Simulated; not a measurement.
# Ag2S4Fe2, PBE: a self-consistent calculation at fixed positions

Program: an electronic-structure code (development build), plane waves with its own PAW datasets. The cell is disordered. It was generated, and needn't be a real material.

## Input

Lengths are in Å, energies in eV and positions fractional. Keys for the starting density, mixing and convergence are left out.

```yaml
crystal:
  lattice:
    - [5.299073, -0.15899, 0.891525]
    - [0.256731, 5.883267, 1.235369]
    - [-0.227701, 1.22571, 6.244206]
  atoms:
    - { symbol: Ag, position: [0.194817, 0.878837, 0.967228] }
    - { symbol: Ag, position: [0.069484, 0.408616, 0.896725] }
    - { symbol: S, position: [0.6362, 0.184412, 0.736023] }
    - { symbol: S, position: [0.347885, 0.523943, 0.398678] }
    - { symbol: S, position: [0.691736, 0.706126, 0.01905] }
    - { symbol: S, position: [0.531206, 0.264139, 0.118993] }
    - { symbol: Fe, position: [0.064107, 0.111781, 0.45955] }
    - { symbol: Fe, position: [0.829298, 0.664358, 0.445559] }
kpoints:
  mp_grid: { grid: [4, 3, 3], shift: [0.5, 0.0, 0.0] }
magnetization:
  spin_polarized: false
scf:
  occupations: { method: fermi_dirac }
  lower_state_search: "off"
hamiltonian:
  pseudopotentials: { kind: paw }
  xc: pbe
basis:
  ecutwfc: 420
```

## Result

- Free energy: -27740.1039 eV per cell, -3467.5130 eV per atom (its zero depends on the PAW datasets)
- Energy extrapolated to zero smearing: -27739.7722 eV per cell
- Valence electrons: 94
- k-points at the start of the run: 18
- Spin: not polarised

Electrons near each atom are the smooth valence density's integral over a sphere (radii in Å: Ag 1.40, S 1.32, Fe 1.40). The spheres may overlap, only waves up to 11 Å⁻¹ are summed, and the values aren't ionic charges.

| Atom | Electrons |
|---|---|
| Ag 1 | 17.82 |
| Ag 2 | 17.79 |
| S 3 | 4.94 |
| S 4 | 4.97 |
| S 5 | 4.97 |
| S 6 | 4.93 |
| Fe 7 | 14.81 |
| Fe 8 | 14.85 |

Long-wave Fourier components of the smooth valence density, as its integral over the cell times exp(-iG·r), in electrons:

| h k l | d, Å | Re | Im |
|---|---|---|---|
| 0 0 1 | 5.831 | 6.38 | 3.27 |
| 0 1 0 | 5.546 | -2.78 | 1.72 |
| 1 0 0 | 5.336 | 28.5 | -10.7 |
| 0 1 1 | 5.125 | 5.74 | 0.90 |
| 1 0 1 | 4.177 | 1.75 | -12.8 |
| 1 1 1 | 3.893 | 3.43 | -2.00 |
| 1 -1 0 | 3.845 | 6.36 | -9.29 |
| 1 1 0 | 3.845 | -6.25 | -13.3 |
| 1 0 -1 | 3.733 | -9.13 | -23.3 |
| 1 -1 -1 | 3.526 | -19.9 | 13.8 |
| 0 1 -1 | 3.414 | -6.74 | 3.56 |
| 0 1 2 | 3.124 | 3.75 | 3.78 |
| 0 2 1 | 2.991 | -11.9 | 44.9 |
| 1 -1 1 | 2.966 | -30.5 | -12.9 |

This state isn't known to be the ground state.
